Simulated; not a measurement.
# NiGa3Ca4, r2SCAN: a self-consistent calculation at fixed positions

Program: an electronic-structure code (development build), plane waves with its own PAW datasets. The cell is a known structure type with other elements put in, then strained and with its atoms displaced. It was generated, and needn't be a real material.

## Input

Lengths are in Å, energies in eV and positions fractional. Keys for the starting density, mixing and convergence are left out.

```yaml
crystal:
  lattice:
    - [0.028691, 5.641734, 0.020891]
    - [5.709112, 0.028691, 0.029931]
    - [2.838882, 2.81426, -5.466122]
  atoms:
    - { symbol: Ni, position: [0.005891, 0.989105, 0.001094] }
    - { symbol: Ga, position: [0.494223, 0.505948, 0.006544] }
    - { symbol: Ca, position: [0.642695, 0.129788, 0.226749] }
    - { symbol: Ca, position: [0.877929, 0.866103, 0.763877] }
    - { symbol: Ca, position: [0.116387, 0.63237, 0.246041] }
    - { symbol: Ca, position: [0.365346, 0.372677, 0.756184] }
    - { symbol: Ga, position: [0.259238, 0.755158, 0.492753] }
    - { symbol: Ga, position: [0.760426, 0.253026, 0.497869] }
kpoints:
  mp_grid: { grid: [4, 4, 4], shift: [0.0, 0.5, 0.5] }
magnetization:
  spin_polarized: false
scf:
  occupations: { method: gaussian, width: 0.0548 }
  lower_state_search: "off"
hamiltonian:
  pseudopotentials: { kind: paw }
  xc: r2scan
basis:
  ecutwfc: 500
```

## Result

- Free energy: -24491.4828 eV per cell, -3061.4353 eV per atom (its zero depends on the PAW datasets)
- Energy extrapolated to zero smearing: -24491.4783 eV per cell
- Valence electrons: 97
- k-points at the start of the run: 32
- Spin: not polarised

Electrons near each atom are the smooth valence density's integral over a sphere (radii in Å: Ni 1.38, Ga 1.40, Ca 1.40). The spheres may overlap, only waves up to 11 Å⁻¹ are summed, and the values aren't ionic charges.

| Atom | Electrons |
|---|---|
| Ni 1 | 17.80 |
| Ga 2 | 12.24 |
| Ca 3 | 8.91 |
| Ca 4 | 8.93 |
| Ca 5 | 8.98 |
| Ca 6 | 8.88 |
| Ga 7 | 12.18 |
| Ga 8 | 12.14 |

Long-wave Fourier components of the smooth valence density, as its integral over the cell times exp(-iG·r), in electrons:

| h k l | d, Å | Re | Im |
|---|---|---|---|
| 0 0 1 | 5.491 | 7.48 | -1.22 |
| 0 1 0 | 5.087 | 5.01 | 1.85 |
| 0 1 1 | 5.043 | 6.08 | 1.20 |
| 1 0 0 | 5.033 | 6.52 | -0.56 |
| 1 0 1 | 5.003 | 5.56 | -0.19 |
| 1 1 1 | 4.033 | 5.04 | 1.50 |
| 1 -1 0 | 3.993 | 4.90 | -0.41 |
| 1 1 0 | 3.271 | 42.9 | 22.5 |
| 1 -1 1 | 3.233 | 42.3 | 22.1 |
| 1 1 2 | 3.231 | 42.9 | -24.6 |
| 1 -1 -1 | 3.226 | 42.0 | -25.0 |
| 0 1 -1 | 3.097 | 4.97 | 0.96 |
| 1 0 -1 | 3.081 | 3.83 | -0.01 |
| 0 1 2 | 3.067 | 3.21 | 0.92 |

This state isn't known to be the ground state.
